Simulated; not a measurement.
# H2N2MgC2, a composed functional: a self-consistent calculation at fixed positions

Program: an electronic-structure code (development build), plane waves with its own PAW datasets. The cell is disordered. It was generated, and needn't be a real material.

## Input

Lengths are in Å, energies in eV and positions fractional. Keys for the starting density, mixing and convergence are left out.

```yaml
crystal:
  lattice:
    - [6.626981, 0.501861, -0.459686]
    - [0.017348, 5.250978, -0.117936]
    - [0.364066, 0.839968, 5.95031]
  atoms:
    - { symbol: H, position: [0.652808, 0.764581, 0.64551] }
    - { symbol: "N", position: [0.797572, 0.508681, 0.020666] }
    - { symbol: Mg, position: [0.238601, 0.202314, 0.409046] }
    - { symbol: "N", position: [0.536011, 0.091329, 0.924353] }
    - { symbol: H, position: [0.94471, 0.740361, 0.34054] }
    - { symbol: C, position: [0.318424, 0.616115, 0.845148] }
    - { symbol: C, position: [0.984202, 0.004961, 0.929095] }
kpoints:
  mp_grid: { grid: [3, 4, 3], shift: [0.0, 0.5, 0.5] }
magnetization:
  spin_polarized: false
scf:
  occupations: { method: methfessel_paxton, width: 0.0271 }
  lower_state_search: "off"
hamiltonian:
  pseudopotentials: { kind: paw }
  xc: { exchange: rpw86, correlation: lyp }
basis:
  ecutwfc: 420
```

## Result

- Free energy: -3225.5162 eV per cell, -460.7880 eV per atom (its zero depends on the PAW datasets)
- Energy extrapolated to zero smearing: -3225.5162 eV per cell
- Valence electrons: 30
- k-points at the start of the run: 18
- Spin: not polarised

Electrons near each atom are the smooth valence density's integral over a sphere (radii in Å: H 0.66, N 1.02, Mg 1.40, C 1.06). The spheres may overlap, only waves up to 11 Å⁻¹ are summed, and the values aren't ionic charges.

| Atom | Electrons |
|---|---|
| H 1 | 0.41 |
| N 2 | 4.01 |
| Mg 3 | 8.44 |
| N 4 | 4.03 |
| H 5 | 0.45 |
| C 6 | 2.82 |
| C 7 | 2.80 |

Long-wave Fourier components of the smooth valence density, as its integral over the cell times exp(-iG·r), in electrons:

| h k l | d, Å | Re | Im |
|---|---|---|---|
| 1 0 0 | 6.640 | -0.17 | -4.97 |
| 0 0 1 | 5.979 | 5.28 | 1.05 |
| 0 1 0 | 5.199 | 2.57 | -6.31 |
| 1 0 -1 | 4.459 | 1.28 | 12.6 |
| 1 0 1 | 4.428 | -3.40 | 6.47 |
| 1 1 0 | 4.263 | -7.05 | -2.05 |
| 0 1 1 | 4.174 | -5.98 | 4.99 |
| 1 -1 0 | 3.943 | 5.49 | -4.19 |
| 0 1 -1 | 3.713 | 2.67 | 4.22 |
| 1 1 1 | 3.633 | 3.13 | 7.28 |
| 1 -1 -1 | 3.442 | -4.85 | 3.26 |
| 1 1 -1 | 3.329 | 9.17 | -3.51 |
| 2 0 0 | 3.320 | -5.89 | 1.40 |
| 1 -1 1 | 3.159 | -11.6 | -5.80 |

This state isn't known to be the ground state.
